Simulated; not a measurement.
# Pt2PbSr2, a composed functional: a self-consistent calculation at fixed positions

Program: an electronic-structure code (development build), plane waves with its own PAW datasets. The cell is a known structure type with other elements put in, at an estimated volume. It was generated, and needn't be a real material.

## Input

Lengths are in Å, energies in eV and positions fractional. Keys for the starting density, mixing and convergence are left out.

```yaml
crystal:
  lattice:
    - [-2.315836, 3.014456, 4.66631]
    - [4.631671, 0.0, 0.0]
    - [2.315836, 3.014456, -4.66631]
  atoms:
    - { symbol: Pt, position: [0.73034, 0.5, 0.73034] }
    - { symbol: Pt, position: [0.26966, 0.5, 0.26966] }
    - { symbol: Pb, position: [0.0, 0.0, 0.0] }
    - { symbol: Sr, position: [0.69995, 0.19995, 0.30005] }
    - { symbol: Sr, position: [0.30005, 0.80005, 0.69995] }
kpoints:
  mp_grid: { grid: [4, 4, 4], shift: [0.5, 0.0, 0.5] }
magnetization:
  spin_polarized: false
scf:
  occupations: { method: cold, width: 0.0468 }
  lower_state_search: "off"
hamiltonian:
  pseudopotentials: { kind: paw }
  xc: { exchange: r2scan, correlation: pbesol }
basis:
  ecutwfc: 500
```

## Result

- Free energy: -44163.8569 eV per cell, -8832.7714 eV per atom (its zero depends on the PAW datasets)
- Energy extrapolated to zero smearing: -44163.8569 eV per cell
- Valence electrons: 70
- k-points at the start of the run: 17
- Spin: not polarised

Electrons near each atom are the smooth valence density's integral over a sphere (radii in Å: Pt 1.40, Pb 1.40, Sr 1.40). The spheres may overlap, only waves up to 11 Å⁻¹ are summed, and the values aren't ionic charges.

| Atom | Electrons |
|---|---|
| Pt 1 | 16.99 |
| Pt 2 | 16.99 |
| Pb 3 | 12.18 |
| Sr 4 | 8.05 |
| Sr 5 | 8.05 |

Long-wave Fourier components of the smooth valence density, as its integral over the cell times exp(-iG·r), in electrons:

| h k l | d, Å | Re | Im |
|---|---|---|---|
| 0 0 1 | 5.064 | 2.79 | 0.00 |
| 1 0 0 | 5.064 | 2.79 | 0.00 |
| 1 0 -1 | 4.666 | 28.7 | 0.00 |
| 0 1 0 | 4.149 | -13.8 | 0.00 |
| 1 -1 -1 | 4.149 | -13.8 | 0.00 |
| 0 1 1 | 3.673 | 0.92 | 0.00 |
| 1 -1 0 | 3.673 | 0.92 | 0.00 |
| 1 0 1 | 3.014 | -4.27 | 0.00 |
| 0 1 -1 | 2.886 | 16.9 | 0.00 |
| 1 1 0 | 2.886 | 16.9 | 0.00 |
| 1 -1 -2 | 2.886 | 16.9 | 0.00 |
| 2 -1 -1 | 2.886 | 16.9 | 0.00 |
| 1 0 -2 | 2.764 | 11.0 | 0.00 |
| 2 0 -1 | 2.764 | 11.0 | 0.00 |

This state isn't known to be the ground state.
